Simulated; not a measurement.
# Ru6Tl2, r2SCAN: a self-consistent calculation at fixed positions

Program: an electronic-structure code (development build), plane waves with its own PAW datasets. The cell is a crystal's, with a point defect. It was generated, and needn't be a real material.

## Input

Lengths are in Å, energies in eV and positions fractional. Keys for the starting density, mixing and convergence are left out.

```yaml
crystal:
  lattice:
    - [7.984993, 0.000123, -0.000206]
    - [6.1e-05, 3.992472, -0.000489]
    - [-0.000103, -0.000489, 3.992538]
  atoms:
    - { symbol: Ru, position: [0.012933, 0.422876, 0.482204] }
    - { symbol: Ru, position: [0.493235, 0.570817, 0.498273] }
    - { symbol: Ru, position: [0.251991, 0.009921, 0.477737] }
    - { symbol: Ru, position: [0.750567, 0.006081, 0.500507] }
    - { symbol: Ru, position: [0.243773, 0.548288, 0.983161] }
    - { symbol: Tl, position: [0.737941, 0.497481, 0.007109] }
    - { symbol: Tl, position: [0.996072, 0.959113, 0.982074] }
    - { symbol: Ru, position: [0.511734, 0.005581, 0.996338] }
kpoints:
  mp_grid: { grid: [3, 5, 5], shift: [0.5, 0.0, 0.0] }
magnetization:
  spin_polarized: false
scf:
  occupations: { method: fermi_dirac }
  lower_state_search: "off"
hamiltonian:
  pseudopotentials: { kind: paw }
  xc: r2scan
basis:
  ecutwfc: 500
```

## Result

- Free energy: -58255.7707 eV per cell, -7281.9713 eV per atom (its zero depends on the PAW datasets)
- Energy extrapolated to zero smearing: -58255.6133 eV per cell
- Valence electrons: 122
- k-points at the start of the run: 38
- Spin: not polarised

Electrons near each atom are the smooth valence density's integral over a sphere (radii in Å: Ru 1.40, Tl 1.40). The spheres may overlap, only waves up to 11 Å⁻¹ are summed, and the values aren't ionic charges.

| Atom | Electrons |
|---|---|
| Ru 1 | 15.24 |
| Ru 2 | 15.14 |
| Ru 3 | 15.14 |
| Ru 4 | 15.23 |
| Ru 5 | 15.12 |
| Tl 6 | 11.70 |
| Tl 7 | 11.73 |
| Ru 8 | 15.14 |

Long-wave Fourier components of the smooth valence density, as its integral over the cell times exp(-iG·r), in electrons:

| h k l | d, Å | Re | Im |
|---|---|---|---|
| 1 0 0 | 7.985 | -3.53 | -3.56 |
| 0 0 1 | 3.993 | -6.05 | -0.95 |
| 2 0 0 | 3.993 | -0.21 | -4.13 |
| 0 1 0 | 3.993 | 2.77 | 3.65 |
| 1 0 -1 | 3.571 | -2.78 | -0.31 |
| 1 1 0 | 3.571 | 0.09 | -2.59 |
| 1 0 1 | 3.571 | -3.17 | -1.04 |
| 1 -1 0 | 3.571 | -5.82 | 12.1 |
| 0 1 -1 | 2.824 | -0.69 | 5.14 |
| 2 0 -1 | 2.823 | 0.23 | -2.68 |
| 2 1 0 | 2.823 | -4.92 | 0.85 |
| 2 -1 0 | 2.823 | -3.15 | 2.22 |
| 2 0 1 | 2.823 | 0.03 | -1.90 |
| 0 1 1 | 2.823 | -2.66 | 5.22 |

This state isn't known to be the ground state.
